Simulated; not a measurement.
# MgCl2O2H4, a composed functional: a self-consistent calculation at fixed positions

Program: an electronic-structure code (development build), plane waves with its own PAW datasets. The cell is strained, with displaced atoms. It was generated, and needn't be a real material.

## Input

Lengths are in Å, energies in eV and positions fractional. Keys for the starting density, mixing and convergence are left out.

```yaml
crystal:
  lattice:
    - [3.729268, 4.359866, -0.013412]
    - [3.789134, -4.411603, -0.068887]
    - [0.618377, -0.027364, -3.805422]
  atoms:
    - { symbol: Mg, position: [0.999822, 0.000499, 0.998262] }
    - { symbol: Cl, position: [0.243102, 0.243088, 0.430619] }
    - { symbol: Cl, position: [0.758664, 0.753919, 0.573875] }
    - { symbol: O, position: [0.238229, 0.765818, 0.002233] }
    - { symbol: O, position: [0.763702, 0.237416, 0.999813] }
    - { symbol: H, position: [0.390002, 0.771941, 0.854506] }
    - { symbol: H, position: [0.229887, 0.610494, 0.143779] }
    - { symbol: H, position: [0.607911, 0.23208, 0.15073] }
    - { symbol: H, position: [0.768753, 0.389735, 0.854061] }
kpoints:
  mp_grid: { grid: [3, 3, 5], shift: [0.5, 0.5, 0.5] }
magnetization:
  spin_polarized: false
scf:
  occupations: { method: fermi_dirac }
  lower_state_search: "off"
hamiltonian:
  pseudopotentials: { kind: paw }
  xc: { exchange: { rpbe: 0.82, pbe: 0.18 }, correlation: pbe }
basis:
  ecutwfc: 420
```

## Result

- Free energy: -5299.8866 eV per cell, -588.8763 eV per atom (its zero depends on the PAW datasets)
- Energy extrapolated to zero smearing: -5299.8866 eV per cell
- Valence electrons: 40
- k-points at the start of the run: 23
- Spin: not polarised

Electrons near each atom are the smooth valence density's integral over a sphere (radii in Å: Mg 1.40, Cl 1.28, O 0.95, H 0.66). The spheres may overlap, only waves up to 11 Å⁻¹ are summed, and the values aren't ionic charges.

| Atom | Electrons |
|---|---|
| Mg 1 | 8.98 |
| Cl 2 | 6.25 |
| Cl 3 | 6.25 |
| O 4 | 6.00 |
| O 5 | 5.99 |
| H 6 | 1.00 |
| H 7 | 0.99 |
| H 8 | 0.94 |
| H 9 | 1.00 |

Long-wave Fourier components of the smooth valence density, as its integral over the cell times exp(-iG·r), in electrons:

| h k l | d, Å | Re | Im |
|---|---|---|---|
| 0 1 0 | 5.691 | 9.07 | -0.03 |
| 1 0 0 | 5.627 | 9.10 | 0.00 |
| 1 -1 0 | 4.385 | 5.86 | -0.19 |
| 0 0 1 | 3.798 | 10.9 | 0.13 |
| 1 1 0 | 3.704 | 9.93 | -0.22 |
| 0 1 1 | 3.385 | 3.68 | 0.08 |
| 1 0 1 | 3.343 | 3.39 | 0.15 |
| 1 0 -1 | 2.984 | 10.5 | -0.07 |
| 0 1 -1 | 2.974 | 10.5 | -0.02 |
| 1 1 1 | 2.912 | 23.4 | -0.21 |
| 1 -1 -1 | 2.889 | -8.74 | -0.13 |
| 1 -1 1 | 2.854 | -8.52 | 0.30 |
| 0 2 0 | 2.846 | -9.04 | 0.03 |
| 2 0 0 | 2.814 | -8.86 | 0.18 |

This state isn't known to be the ground state.
